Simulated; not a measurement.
# Ag2C4, a composed functional: a self-consistent calculation at fixed positions

Program: an electronic-structure code (development build), plane waves with its own PAW datasets. The cell is a known structure type with other elements put in, at an estimated volume. It was generated, and needn't be a real material.

## Input

Lengths are in Å, energies in eV and positions fractional. Keys for the starting density, mixing and convergence are left out.

```yaml
crystal:
  lattice:
    - [0.0, 3.116202, 3.116202]
    - [3.116202, 0.0, 3.116202]
    - [3.116202, 3.116202, 0.0]
  atoms:
    - { symbol: Ag, position: [0.0, 0.0, 0.0] }
    - { symbol: Ag, position: [0.25, 0.25, 0.25] }
    - { symbol: C, position: [0.625, 0.625, 0.625] }
    - { symbol: C, position: [0.125, 0.625, 0.625] }
    - { symbol: C, position: [0.625, 0.625, 0.125] }
    - { symbol: C, position: [0.625, 0.125, 0.625] }
kpoints:
  mp_grid: { grid: [5, 5, 5], shift: [0.0, 0.0, 0.0] }
magnetization:
  spin_polarized: false
scf:
  occupations: { method: fermi_dirac, width: 0.0172 }
  lower_state_search: "off"
hamiltonian:
  pseudopotentials: { kind: paw }
  xc: { exchange: { pbe: 0.5, rpw86: 0.5 }, correlation: pbe }
basis:
  ecutwfc: 420
```

## Result

- Free energy: -16218.8804 eV per cell, -2703.1467 eV per atom (its zero depends on the PAW datasets)
- Energy extrapolated to zero smearing: -16218.8757 eV per cell
- Valence electrons: 54
- k-points at the start of the run: 10
- Spin: not polarised

Electrons near each atom are the smooth valence density's integral over a sphere (radii in Å: Ag 1.40, C 1.06). The spheres may overlap, only waves up to 11 Å⁻¹ are summed, and the values aren't ionic charges.

| Atom | Electrons |
|---|---|
| Ag 1 | 18.22 |
| Ag 2 | 18.22 |
| C 3 | 3.31 |
| C 4 | 3.31 |
| C 5 | 3.31 |
| C 6 | 3.31 |

Long-wave Fourier components of the smooth valence density, as its integral over the cell times exp(-iG·r), in electrons:

| h k l | d, Å | Re | Im |
|---|---|---|---|
| 0 0 1 | 3.598 | 10.4 | -10.4 |
| 0 1 0 | 3.598 | 10.4 | -10.4 |
| 1 0 0 | 3.598 | 10.4 | -10.4 |
| 1 1 1 | 3.598 | 10.4 | 10.4 |
| 0 1 -1 | 2.204 | 18.9 | 0.00 |
| 1 0 -1 | 2.204 | 18.9 | 0.00 |
| 1 -1 0 | 2.204 | 18.9 | 0.00 |
| 1 2 1 | 2.204 | 18.9 | 0.00 |
| 2 1 1 | 2.204 | 18.9 | 0.00 |
| 1 1 2 | 2.204 | 18.9 | 0.00 |
| 0 2 1 | 1.879 | 8.99 | 8.99 |
| 1 1 -1 | 1.879 | 8.99 | -8.99 |
| 1 -1 1 | 1.879 | 8.99 | -8.99 |
| 1 -1 -1 | 1.879 | 8.99 | 8.99 |

This state isn't known to be the ground state.
